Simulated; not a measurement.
# S2F2Y2, r2SCAN: a self-consistent calculation at fixed positions

Program: an electronic-structure code (development build), plane waves with its own PAW datasets. The cell is a known structure type with other elements put in, then strained and with its atoms displaced. It was generated, and needn't be a real material.

## Input

Lengths are in Å, energies in eV and positions fractional. Keys for the starting density, mixing and convergence are left out.

```yaml
crystal:
  lattice:
    - [3.816949, -0.00074, 0.051283]
    - [-0.00074, 3.916419, 0.057487]
    - [0.091766, 0.102868, 6.786242]
  atoms:
    - { symbol: S, position: [0.20631, 0.241968, 0.637902] }
    - { symbol: S, position: [0.765118, 0.772556, 0.330046] }
    - { symbol: F, position: [0.748381, 0.289319, 0.988807] }
    - { symbol: F, position: [0.254327, 0.765042, 0.989784] }
    - { symbol: "Y", position: [0.308824, 0.203732, 0.242649] }
    - { symbol: "Y", position: [0.75805, 0.769115, 0.739435] }
kpoints:
  mp_grid: { grid: [5, 5, 3], shift: [0.0, 0.5, 0.5] }
magnetization:
  spin_polarized: false
scf:
  occupations: { method: fermi_dirac }
  lower_state_search: "off"
hamiltonian:
  pseudopotentials: { kind: paw }
  xc: r2scan
basis:
  ecutwfc: 500
```

## Result

- Free energy: -11164.0131 eV per cell, -1860.6689 eV per atom (its zero depends on the PAW datasets)
- Energy extrapolated to zero smearing: -11164.0131 eV per cell
- Valence electrons: 48
- k-points at the start of the run: 38
- Spin: not polarised

Electrons near each atom are the smooth valence density's integral over a sphere (radii in Å: S 1.32, F 0.96, Y 1.40). The spheres may overlap, only waves up to 11 Å⁻¹ are summed, and the values aren't ionic charges.

| Atom | Electrons |
|---|---|
| S 1 | 5.53 |
| S 2 | 5.55 |
| F 3 | 6.73 |
| F 4 | 6.73 |
| Y 5 | 8.79 |
| Y 6 | 8.72 |

Long-wave Fourier components of the smooth valence density, as its integral over the cell times exp(-iG·r), in electrons:

| h k l | d, Å | Re | Im |
|---|---|---|---|
| 0 0 1 | 6.782 | 7.34 | 0.29 |
| 0 1 0 | 3.915 | 2.60 | 0.33 |
| 1 0 0 | 3.816 | -0.90 | 0.55 |
| 0 1 1 | 3.435 | -7.38 | -1.32 |
| 0 0 2 | 3.391 | -2.37 | -0.20 |
| 1 0 1 | 3.365 | -7.17 | 2.66 |
| 0 1 -1 | 3.348 | 4.84 | 1.40 |
| 1 0 -1 | 3.288 | 4.97 | -2.96 |
| 1 -1 0 | 2.734 | 2.55 | -3.59 |
| 1 1 0 | 2.731 | -3.32 | -0.91 |
| 0 1 2 | 2.602 | -6.17 | -0.89 |
| 1 1 1 | 2.570 | 12.7 | -0.63 |
| 1 0 2 | 2.569 | -2.34 | -1.33 |
| 1 -1 -1 | 2.537 | -9.06 | -2.08 |

This state isn't known to be the ground state.
